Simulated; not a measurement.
# Bi2I2Br2S4, PBE with spin-orbit coupling: a self-consistent calculation at fixed positions

Program: an electronic-structure code (development build), plane waves with its own PAW datasets. The cell is a known structure type with other elements put in, then strained and with its atoms displaced. It was generated, and needn't be a real material.

## Input

Lengths are in Å, energies in eV and positions fractional. Keys for the starting density, mixing and convergence are left out.

```yaml
crystal:
  lattice:
    - [-0.017372, 4.292473, -0.0182]
    - [6.987281, -2.174331, 0.023052]
    - [0.171884, 0.042695, -10.292391]
  atoms:
    - { symbol: Bi, position: [0.285611, 0.574764, 0.304608] }
    - { symbol: Bi, position: [0.713993, 0.42795, 0.695946] }
    - { symbol: I, position: [0.997093, 0.01075, 0.501043] }
    - { symbol: I, position: [0.018832, 0.000357, 0.99678] }
    - { symbol: Br, position: [0.623781, 0.278802, 0.070893] }
    - { symbol: Br, position: [0.369705, 0.71863, 0.935091] }
    - { symbol: S, position: [0.92057, 0.843096, 0.252452] }
    - { symbol: S, position: [0.084459, 0.165365, 0.741928] }
    - { symbol: S, position: [0.367285, 0.710014, 0.555156] }
    - { symbol: S, position: [0.637623, 0.289446, 0.439468] }
kpoints:
  mp_grid: { grid: [5, 3, 2], shift: [0.5, 0.5, 0.0] }
magnetization:
  noncollinear: true
  spin_orbit: true
scf:
  occupations: { method: gaussian, width: 0.0425 }
hamiltonian:
  pseudopotentials: { kind: paw_fr }
  xc: pbe
basis:
  ecutwfc: 420
```

## Result

- Free energy: -49082.2317 eV per cell, -4908.2232 eV per atom (its zero depends on the PAW datasets)
- Energy extrapolated to zero smearing: -49082.2289 eV per cell
- Valence electrons: 102
- k-points at the start of the run: 16
- Spin: spinor wavefunctions, with every site's spin moment under 0.01 μB

Electrons near each atom are the smooth valence density's integral over a sphere (radii in Å: Bi 1.40, I 1.40, Br 1.40, S 1.32). The spheres may overlap, only waves up to 11 Å⁻¹ are summed, and the values aren't ionic charges.

| Atom | Electrons |
|---|---|
| Bi 1 | 12.60 |
| Bi 2 | 12.60 |
| I 3 | 14.88 |
| I 4 | 14.88 |
| Br 5 | 5.96 |
| Br 6 | 5.97 |
| S 7 | 5.09 |
| S 8 | 5.12 |
| S 9 | 5.06 |
| S 10 | 5.06 |

Long-wave Fourier components of the smooth valence density, as its integral over the cell times exp(-iG·r), in electrons:

| h k l | d, Å | Re | Im |
|---|---|---|---|
| 0 0 1 | 10.292 | -8.34 | 0.03 |
| 0 1 0 | 6.978 | 7.64 | -1.00 |
| 0 1 1 | 5.816 | 17.9 | 1.10 |
| 0 1 -1 | 5.736 | -2.95 | 0.92 |
| 0 0 2 | 5.146 | 14.3 | 0.09 |
| 0 1 2 | 4.171 | 24.8 | -0.32 |
| 0 1 -2 | 4.113 | 40.0 | -0.64 |
| 1 -1 0 | 4.112 | 17.3 | -0.33 |
| 1 0 0 | 4.093 | 15.6 | -1.40 |
| 1 -1 1 | 3.824 | 10.3 | -1.97 |
| 1 0 1 | 3.820 | -9.46 | -1.27 |
| 1 -1 -1 | 3.814 | -8.64 | -3.13 |
| 1 0 -1 | 3.787 | 10.3 | -2.11 |
| 0 2 0 | 3.489 | 18.1 | -1.73 |

This state isn't known to be the ground state.
